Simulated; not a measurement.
# MgSb, PBE: a self-consistent calculation at fixed positions

Program: an electronic-structure code (development build), plane waves with its own PAW datasets. The cell is a known structure type with other elements put in, at an estimated volume. It was generated, and needn't be a real material.

## Input

Lengths are in Å, energies in eV and positions fractional. Keys for the starting density, mixing and convergence are left out.

```yaml
crystal:
  lattice:
    - [0.0, 3.008006, 3.008006]
    - [3.008006, 0.0, 3.008006]
    - [3.008006, 3.008006, 0.0]
  atoms:
    - { symbol: Mg, position: [0.0, 0.0, 0.0] }
    - { symbol: Sb, position: [0.5, 0.5, 0.5] }
kpoints:
  mp_grid: { grid: [5, 5, 5], shift: [0.0, 0.0, 0.0] }
magnetization:
  spin_polarized: false
scf:
  occupations: { method: methfessel_paxton, width: 0.0731 }
  lower_state_search: "off"
hamiltonian:
  pseudopotentials: { kind: paw }
  xc: pbe
basis:
  ecutwfc: 420
```

## Result

- Free energy: -8408.5959 eV per cell, -4204.2979 eV per atom (its zero depends on the PAW datasets)
- Energy extrapolated to zero smearing: -8408.5949 eV per cell
- Valence electrons: 25
- k-points at the start of the run: 10
- Spin: not polarised

Electrons near each atom are the smooth valence density's integral over a sphere (radii in Å: Mg 1.40, Sb 1.40). The spheres may overlap, only waves up to 11 Å⁻¹ are summed, and the values aren't ionic charges.

| Atom | Electrons |
|---|---|
| Mg 1 | 8.82 |
| Sb 2 | 13.09 |

Long-wave Fourier components of the smooth valence density, as its integral over the cell times exp(-iG·r), in electrons:

| h k l | d, Å | Re | Im |
|---|---|---|---|
| 0 0 1 | 3.473 | -2.45 | 0.00 |
| 0 1 0 | 3.473 | -2.45 | 0.00 |
| 1 0 0 | 3.473 | -2.45 | 0.00 |
| 1 1 1 | 3.473 | -2.45 | 0.00 |
| 0 1 1 | 3.008 | 15.9 | 0.00 |
| 1 0 1 | 3.008 | 15.9 | 0.00 |
| 1 1 0 | 3.008 | 15.9 | 0.00 |
| 0 1 -1 | 2.127 | 12.2 | 0.00 |
| 1 0 -1 | 2.127 | 12.2 | 0.00 |
| 1 1 2 | 2.127 | 12.2 | 0.00 |
| 1 2 1 | 2.127 | 12.2 | 0.00 |
| 1 -1 0 | 2.127 | 12.2 | 0.00 |
| 2 1 1 | 2.127 | 12.2 | 0.00 |
| 0 1 2 | 1.814 | 0.25 | 0.00 |

This state isn't known to be the ground state.
